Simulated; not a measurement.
# Pt2Bi, a composed functional: a self-consistent calculation at fixed positions

Program: an electronic-structure code (development build), plane waves with its own PAW datasets. The cell is a known structure type with other elements put in, at an estimated volume. It was generated, and needn't be a real material.

## Input

Lengths are in Å, energies in eV and positions fractional. Keys for the starting density, mixing and convergence are left out.

```yaml
crystal:
  lattice:
    - [1.739238, 3.012448, 0.0]
    - [-1.739238, 3.012448, 0.0]
    - [0.0, -2.008296, 5.673285]
  atoms:
    - { symbol: Pt, position: [0.273, 0.273, 0.819] }
    - { symbol: Pt, position: [0.727, 0.727, 0.181] }
    - { symbol: Bi, position: [0.0, 0.0, 0.0] }
kpoints:
  mp_grid: { grid: [6, 6, 3], shift: [0.5, 0.5, 0.5] }
magnetization:
  spin_polarized: false
scf:
  occupations: { method: fermi_dirac }
  lower_state_search: "off"
hamiltonian:
  pseudopotentials: { kind: paw }
  xc:
    exchange: { pbe: { weight: 1.0, kappa: 0.873, mu: 0.1198 } }
    correlation: { pbe: { weight: 1.0, beta: 0.0889 } }
basis:
  ecutwfc: 420
```

## Result

- Free energy: -36894.4093 eV per cell, -12298.1364 eV per atom (its zero depends on the PAW datasets)
- Energy extrapolated to zero smearing: -36894.3872 eV per cell
- Valence electrons: 51
- k-points at the start of the run: 33
- Spin: not polarised

Electrons near each atom are the smooth valence density's integral over a sphere (radii in Å: Pt 1.40, Bi 1.40). The spheres may overlap, only waves up to 11 Å⁻¹ are summed, and the values aren't ionic charges.

| Atom | Electrons |
|---|---|
| Pt 1 | 17.95 |
| Pt 2 | 17.95 |
| Bi 3 | 14.95 |

Long-wave Fourier components of the smooth valence density, as its integral over the cell times exp(-iG·r), in electrons:

| h k l | d, Å | Re | Im |
|---|---|---|---|
| 0 0 1 | 5.673 | 25.2 | 0.00 |
| 0 1 0 | 2.966 | 4.60 | 0.00 |
| 1 1 -1 | 2.966 | 4.59 | 0.00 |
| 1 0 0 | 2.966 | 4.60 | 0.00 |
| 0 1 -1 | 2.840 | -12.4 | 0.00 |
| 1 1 0 | 2.840 | -12.4 | 0.00 |
| 1 0 -1 | 2.840 | -12.4 | 0.00 |
| 0 0 2 | 2.837 | -5.68 | 0.00 |
| 0 1 1 | 2.459 | 20.7 | 0.00 |
| 1 1 -2 | 2.459 | 20.7 | 0.00 |
| 1 0 1 | 2.459 | 20.7 | 0.00 |
| 0 1 -2 | 2.256 | -5.17 | 0.00 |
| 1 1 1 | 2.256 | -5.17 | 0.00 |
| 1 0 -2 | 2.256 | -5.17 | 0.00 |

This state isn't known to be the ground state.
